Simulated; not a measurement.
# Au2I6Zn2, a composed functional: a self-consistent calculation at fixed positions

Program: an electronic-structure code (development build), plane waves with its own PAW datasets. The cell is a known structure type with other elements put in, then strained and with its atoms displaced. It was generated, and needn't be a real material.

## Input

Lengths are in Å, energies in eV and positions fractional. Keys for the starting density, mixing and convergence are left out.

```yaml
crystal:
  lattice:
    - [0.217218, 7.706359, 0.004275]
    - [7.822009, 0.217218, -0.265926]
    - [4.213697, 3.958669, -5.658675]
  atoms:
    - { symbol: Au, position: [0.999597, 0.990981, 0.000981] }
    - { symbol: Au, position: [0.491877, 0.489181, 0.007199] }
    - { symbol: I, position: [0.210821, 0.221077, 0.020244] }
    - { symbol: I, position: [0.221788, 0.776802, 0.006297] }
    - { symbol: I, position: [0.776683, 0.775121, 0.997095] }
    - { symbol: I, position: [0.759772, 0.222041, 0.027176] }
    - { symbol: I, position: [0.707969, 0.719692, 0.575965] }
    - { symbol: I, position: [0.288805, 0.289823, 0.411407] }
    - { symbol: Zn, position: [0.742846, 0.231831, 0.516419] }
    - { symbol: Zn, position: [0.255413, 0.762347, 0.488408] }
kpoints:
  mp_grid: { grid: [3, 3, 3], shift: [0.0, 0.5, 0.5] }
magnetization:
  spin_polarized: false
scf:
  occupations: { method: fermi_dirac }
  lower_state_search: "off"
hamiltonian:
  pseudopotentials: { kind: paw }
  xc: { exchange: rpbe, correlation: pbe }
basis:
  ecutwfc: 420
```

## Result

- Free energy: -78102.7708 eV per cell, -7810.2771 eV per atom (its zero depends on the PAW datasets)
- Energy extrapolated to zero smearing: -78102.6455 eV per cell
- Valence electrons: 164
- k-points at the start of the run: 14
- Spin: not polarised

Electrons near each atom are the smooth valence density's integral over a sphere (radii in Å: Au 1.40, I 1.40, Zn 1.40). The spheres may overlap, only waves up to 11 Å⁻¹ are summed, and the values aren't ionic charges.

| Atom | Electrons |
|---|---|
| Au 1 | 18.30 |
| Au 2 | 18.37 |
| I 3 | 15.11 |
| I 4 | 15.29 |
| I 5 | 15.14 |
| I 6 | 15.16 |
| I 7 | 15.25 |
| I 8 | 15.40 |
| Zn 9 | 10.69 |
| Zn 10 | 10.69 |

Long-wave Fourier components of the smooth valence density, as its integral over the cell times exp(-iG·r), in electrons:

| h k l | d, Å | Re | Im |
|---|---|---|---|
| 0 1 1 | 6.587 | -2.91 | -0.07 |
| 1 0 0 | 6.325 | 1.30 | -0.44 |
| 1 0 1 | 6.302 | 0.64 | -0.86 |
| 0 1 0 | 6.171 | 5.64 | 0.13 |
| 1 1 1 | 5.638 | 41.4 | 1.30 |
| 0 0 1 | 5.518 | 43.3 | -6.03 |
| 1 -1 0 | 5.331 | 40.5 | -0.45 |
| 1 1 2 | 4.040 | 26.8 | -2.58 |
| 1 -1 -1 | 3.934 | 26.7 | -2.07 |
| 0 2 1 | 3.899 | 24.0 | 5.71 |
| 1 1 0 | 3.854 | 26.3 | 3.69 |
| 2 0 1 | 3.849 | 24.7 | 1.35 |
| 1 -1 1 | 3.742 | 26.0 | -3.39 |
| 1 2 2 | 3.450 | -13.3 | -0.01 |

This state isn't known to be the ground state.
